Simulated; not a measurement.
# N2Si2C2, PBE: a self-consistent calculation at fixed positions

Program: an electronic-structure code (development build), plane waves with its own PAW datasets. The cell is strained, with displaced atoms. It was generated, and needn't be a real material.

## Input

Lengths are in Å, energies in eV and positions fractional. Keys for the starting density, mixing and convergence are left out.

```yaml
crystal:
  lattice:
    - [-2.085547, 4.199643, 2.150949]
    - [2.102806, 0.00114, 2.165929]
    - [2.201406, 2.206482, -0.097461]
  atoms:
    - { symbol: "N", position: [0.121763, 0.374371, 0.248854] }
    - { symbol: "N", position: [0.627751, 0.878605, 0.237239] }
    - { symbol: Si, position: [0.003553, 0.018799, 0.986191] }
    - { symbol: Si, position: [0.494428, 0.527471, 0.991307] }
    - { symbol: C, position: [0.372884, 0.137415, 0.757971] }
    - { symbol: C, position: [0.863254, 0.625784, 0.756348] }
kpoints:
  mp_grid: { grid: [4, 7, 7], shift: [0.5, 0.5, 0.0] }
magnetization:
  spin_polarized: false
scf:
  occupations: { method: fermi_dirac }
  lower_state_search: "off"
hamiltonian:
  pseudopotentials: { kind: paw }
  xc: pbe
basis:
  ecutwfc: 420
```

## Result

- Free energy: -2528.7572 eV per cell, -421.4595 eV per atom (its zero depends on the PAW datasets)
- Energy extrapolated to zero smearing: -2528.7203 eV per cell
- Valence electrons: 26
- k-points at the start of the run: 98
- Spin: not polarised

Electrons near each atom are the smooth valence density's integral over a sphere (radii in Å: N 1.02, Si 1.40, C 1.06). The spheres may overlap, only waves up to 11 Å⁻¹ are summed, and the values aren't ionic charges.

| Atom | Electrons |
|---|---|
| N 1 | 5.19 |
| N 2 | 5.14 |
| Si 3 | 6.26 |
| Si 4 | 6.34 |
| C 5 | 4.34 |
| C 6 | 4.26 |

Long-wave Fourier components of the smooth valence density, as its integral over the cell times exp(-iG·r), in electrons:

| h k l | d, Å | Re | Im |
|---|---|---|---|
| 1 0 0 | 4.912 | -0.04 | 0.09 |
| 1 0 1 | 2.677 | -0.18 | -0.09 |
| 0 1 0 | 2.642 | -0.05 | -0.14 |
| 0 0 1 | 2.622 | 1.96 | -1.58 |
| 0 1 1 | 2.590 | 0.20 | 0.06 |
| 1 1 1 | 2.472 | 0.78 | 1.69 |
| 1 -1 0 | 2.467 | 1.36 | 1.96 |
| 2 0 0 | 2.456 | 0.79 | -1.79 |
| 1 1 0 | 2.208 | -7.57 | -0.13 |
| 2 0 1 | 2.149 | -7.41 | -0.28 |
| 1 -1 -1 | 2.144 | -7.37 | -0.24 |
| 1 0 -1 | 2.066 | -0.14 | 0.24 |
| 2 1 1 | 1.957 | 0.13 | 0.23 |
| 2 -1 0 | 1.931 | -0.04 | 0.13 |

This state isn't known to be the ground state.
